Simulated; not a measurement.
# Cd2As4, r2SCAN: a self-consistent calculation at fixed positions

Program: an electronic-structure code (development build), plane waves with its own PAW datasets. The cell is a known structure type with other elements put in, then strained and with its atoms displaced. It was generated, and needn't be a real material.

## Input

Lengths are in Å, energies in eV and positions fractional. Keys for the starting density, mixing and convergence are left out.

```yaml
crystal:
  lattice:
    - [0.218704, 3.86678, 3.989268]
    - [4.239317, 0.156525, 4.051447]
    - [4.420803, 4.110445, -0.024962]
  atoms:
    - { symbol: Cd, position: [0.946271, 0.043713, 0.995718] }
    - { symbol: Cd, position: [0.254523, 0.252691, 0.217193] }
    - { symbol: As, position: [0.60127, 0.670477, 0.590905] }
    - { symbol: As, position: [0.118049, 0.614877, 0.584823] }
    - { symbol: As, position: [0.603548, 0.665808, 0.106129] }
    - { symbol: As, position: [0.661673, 0.197141, 0.59418] }
kpoints:
  mp_grid: { grid: [4, 4, 4], shift: [0.0, 0.5, 0.0] }
magnetization:
  spin_polarized: false
scf:
  occupations: { method: fermi_dirac }
  lower_state_search: "off"
hamiltonian:
  pseudopotentials: { kind: paw }
  xc: r2scan
basis:
  ecutwfc: 500
```

## Result

- Free energy: -35992.1412 eV per cell, -5998.6902 eV per atom (its zero depends on the PAW datasets)
- Energy extrapolated to zero smearing: -35992.0895 eV per cell
- Valence electrons: 100
- k-points at the start of the run: 32
- Spin: not polarised

Electrons near each atom are the smooth valence density's integral over a sphere (radii in Å: Cd 1.40, As 1.40). The spheres may overlap, only waves up to 11 Å⁻¹ are summed, and the values aren't ionic charges.

| Atom | Electrons |
|---|---|
| Cd 1 | 18.59 |
| Cd 2 | 18.60 |
| As 3 | 13.88 |
| As 4 | 13.88 |
| As 5 | 13.79 |
| As 6 | 13.91 |

Long-wave Fourier components of the smooth valence density, as the integral over the cell of the density times exp(-iG·r), in electrons:

| h k l | d, Å | Re | Im |
|---|---|---|---|
| 0 0 1 | 4.846 | -1.70 | -3.59 |
| 1 1 1 | 4.801 | -3.85 | 3.73 |
| 0 1 0 | 4.566 | -1.75 | -3.02 |
| 1 0 0 | 4.471 | -1.96 | 5.80 |
| 0 1 1 | 4.205 | 7.34 | -6.87 |
| 1 1 0 | 4.032 | 3.12 | -0.81 |
| 1 0 1 | 3.896 | -3.37 | 2.73 |
| 1 1 2 | 3.009 | 24.2 | 5.14 |
| 1 2 1 | 2.926 | 29.1 | 11.0 |
| 1 0 -1 | 2.895 | 24.5 | -1.82 |
| 0 1 -1 | 2.834 | 26.2 | -3.77 |
| 2 1 1 | 2.771 | 22.6 | -3.91 |
| 1 -1 0 | 2.727 | 21.4 | 12.7 |
| 1 2 2 | 2.583 | 19.3 | -34.7 |

This state isn't known to be the ground state.
